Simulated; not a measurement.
# Mn2Se2, PBE with spin-orbit coupling: a self-consistent calculation at fixed positions

Program: an electronic-structure code (development build), plane waves with its own PAW datasets. The cell is a known structure type with other elements put in, then strained and with its atoms displaced. It was generated, and needn't be a real material.

## Input

Lengths are in Å, energies in eV and positions fractional. Keys for the starting density, mixing and convergence are left out.

```yaml
crystal:
  lattice:
    - [1.738042, 3.077579, 0.050036]
    - [-1.734536, 3.075555, 0.082997]
    - [-0.053596, 0.124891, 5.809924]
  atoms:
    - { symbol: Mn, position: [0.991803, 0.965848, 0.991785] }
    - { symbol: Mn, position: [0.043882, 0.995154, 0.467865] }
    - { symbol: Se, position: [0.315539, 0.322631, 0.246014] }
    - { symbol: Se, position: [0.654452, 0.669938, 0.806014] }
kpoints:
  mp_grid: { grid: [6, 6, 3], shift: [0.0, 0.0, 0.0] }
magnetization:
  noncollinear: true
  spin_orbit: true
scf:
  occupations: { method: fermi_dirac }
hamiltonian:
  pseudopotentials: { kind: paw_fr }
  xc: pbe
basis:
  ecutwfc: 420
```

## Result

- Free energy: -18735.7505 eV per cell, -4683.9376 eV per atom (its zero depends on the PAW datasets)
- Energy extrapolated to zero smearing: -18735.6397 eV per cell
- Valence electrons: 62
- k-points at the start of the run: 56
- Spin: spinor wavefunctions, with every site's spin moment under 0.01 μB

Electrons near each atom are the smooth valence density's integral over a sphere (radii in Å: Mn 1.40, Se 1.40). The spheres may overlap, only waves up to 11 Å⁻¹ are summed, and the values aren't ionic charges.

| Atom | Electrons |
|---|---|
| Mn 1 | 15.13 |
| Mn 2 | 14.59 |
| Se 3 | 15.42 |
| Se 4 | 15.38 |

Long-wave Fourier components of the smooth valence density, as its integral over the cell times exp(-iG·r), in electrons:

| h k l | d, Å | Re | Im |
|---|---|---|---|
| 0 0 1 | 5.805 | 5.53 | -2.87 |
| 1 1 0 | 3.074 | 8.39 | -1.24 |
| 1 0 0 | 3.026 | 10.0 | -3.33 |
| 0 1 0 | 3.021 | 10.6 | 2.33 |
| 0 0 2 | 2.902 | 0.87 | 11.6 |
| 1 1 1 | 2.767 | 14.2 | 2.88 |
| 0 1 1 | 2.722 | -19.3 | 3.08 |
| 1 0 1 | 2.688 | -19.1 | 3.05 |
| 1 0 -1 | 2.678 | 16.0 | 8.46 |
| 1 1 -1 | 2.670 | -16.9 | 1.17 |
| 0 1 -1 | 2.640 | 15.3 | 6.16 |
| 1 1 2 | 2.158 | 29.0 | 1.38 |
| 0 1 2 | 2.133 | 16.5 | 5.47 |
| 1 0 2 | 2.100 | 17.7 | 1.82 |

A later search on this cell and these settings reached a state 212 meV per atom lower, so the state above isn't the ground state.
